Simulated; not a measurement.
# Pt4Yb4Ge8, r2SCAN: a self-consistent calculation at fixed positions

Program: an electronic-structure code (development build), plane waves with its own PAW datasets. The cell is a known structure type with other elements put in, then strained and with its atoms displaced. It was generated, and needn't be a real material.

## Input

Lengths are in Å, energies in eV and positions fractional. Keys for the starting density, mixing and convergence are left out.

```yaml
crystal:
  lattice:
    - [-0.029835, -0.057495, 8.448426]
    - [4.211122, -0.03394, -0.014718]
    - [2.056141, 8.106502, -4.285337]
  atoms:
    - { symbol: Pt, position: [0.41809, 0.331567, 0.304041] }
    - { symbol: Pt, position: [0.112181, 0.635939, 0.717051] }
    - { symbol: Pt, position: [0.591955, 0.670168, 0.72258] }
    - { symbol: Pt, position: [0.904845, 0.366975, 0.279479] }
    - { symbol: Yb, position: [0.69765, 0.803753, 0.376906] }
    - { symbol: Yb, position: [0.313613, 0.163301, 0.6051] }
    - { symbol: Ge, position: [0.61558, 0.482341, 0.172241] }
    - { symbol: Ge, position: [0.400959, 0.541599, 0.820391] }
    - { symbol: Ge, position: [0.077089, 0.447701, 0.159254] }
    - { symbol: Ge, position: [0.919466, 0.582846, 0.829903] }
    - { symbol: Yb, position: [0.244023, 0.022437, 0.992994] }
    - { symbol: Yb, position: [0.73766, 0.030663, 0.00577] }
    - { symbol: Ge, position: [0.622502, 0.172763, 0.576972] }
    - { symbol: Ge, position: [0.064804, 0.698579, 0.432344] }
    - { symbol: Ge, position: [0.357801, 0.813798, 0.404936] }
    - { symbol: Ge, position: [0.928597, 0.189835, 0.568569] }
kpoints:
  mp_grid: { grid: [3, 5, 3], shift: [0.5, 0.5, 0.5] }
magnetization:
  spin_polarized: false
scf:
  occupations: { method: gaussian, width: 0.0594 }
  lower_state_search: standard
hamiltonian:
  pseudopotentials: { kind: paw }
  xc: r2scan
basis:
  ecutwfc: 500
```

## Result

- Free energy: -139800.8723 eV per cell, -8737.5545 eV per atom (its zero depends on the PAW datasets)
- Energy extrapolated to zero smearing: -139800.8673 eV per cell
- Valence electrons: 280
- k-points at the start of the run: 23
- Spin: not polarised

Electrons near each atom are the smooth valence density's integral over a sphere (radii in Å: Pt 1.40, Yb 1.40, Ge 1.40). The spheres may overlap, only waves up to 11 Å⁻¹ are summed, and the values aren't ionic charges.

| Atom | Electrons |
|---|---|
| Pt 1 | 17.47 |
| Pt 2 | 17.60 |
| Pt 3 | 17.50 |
| Pt 4 | 17.76 |
| Yb 5 | 22.38 |
| Yb 6 | 22.39 |
| Ge 7 | 13.70 |
| Ge 8 | 13.88 |
| Ge 9 | 13.34 |
| Ge 10 | 13.21 |
| Yb 11 | 22.00 |
| Yb 12 | 22.05 |
| Ge 13 | 13.56 |
| Ge 14 | 13.57 |
| Ge 15 | 13.38 |
| Ge 16 | 13.22 |

Long-wave Fourier components of the smooth valence density, as its integral over the cell times exp(-iG·r), in electrons:

| h k l | d, Å | Re | Im |
|---|---|---|---|
| 0 0 1 | 8.093 | -25.0 | -1.60 |
| 1 0 -1 | 7.531 | -12.4 | 5.10 |
| 1 0 0 | 7.448 | -10.0 | 0.72 |
| 1 0 -2 | 4.575 | 13.4 | -0.99 |
| 1 0 1 | 4.520 | 27.4 | 1.25 |
| 2 0 -1 | 4.224 | -25.8 | -10.6 |
| 0 1 0 | 4.091 | -9.54 | -0.19 |
| 0 1 1 | 4.059 | -9.69 | 2.24 |
| 0 0 2 | 4.047 | -4.18 | 4.02 |
| 1 -1 -1 | 3.779 | -3.19 | -0.31 |
| 2 0 -2 | 3.765 | -20.9 | -1.59 |
| 1 1 0 | 3.758 | -25.0 | 1.33 |
| 2 0 0 | 3.724 | -16.5 | -3.72 |
| 1 -1 0 | 3.435 | -6.50 | -2.06 |

This state isn't known to be the ground state.
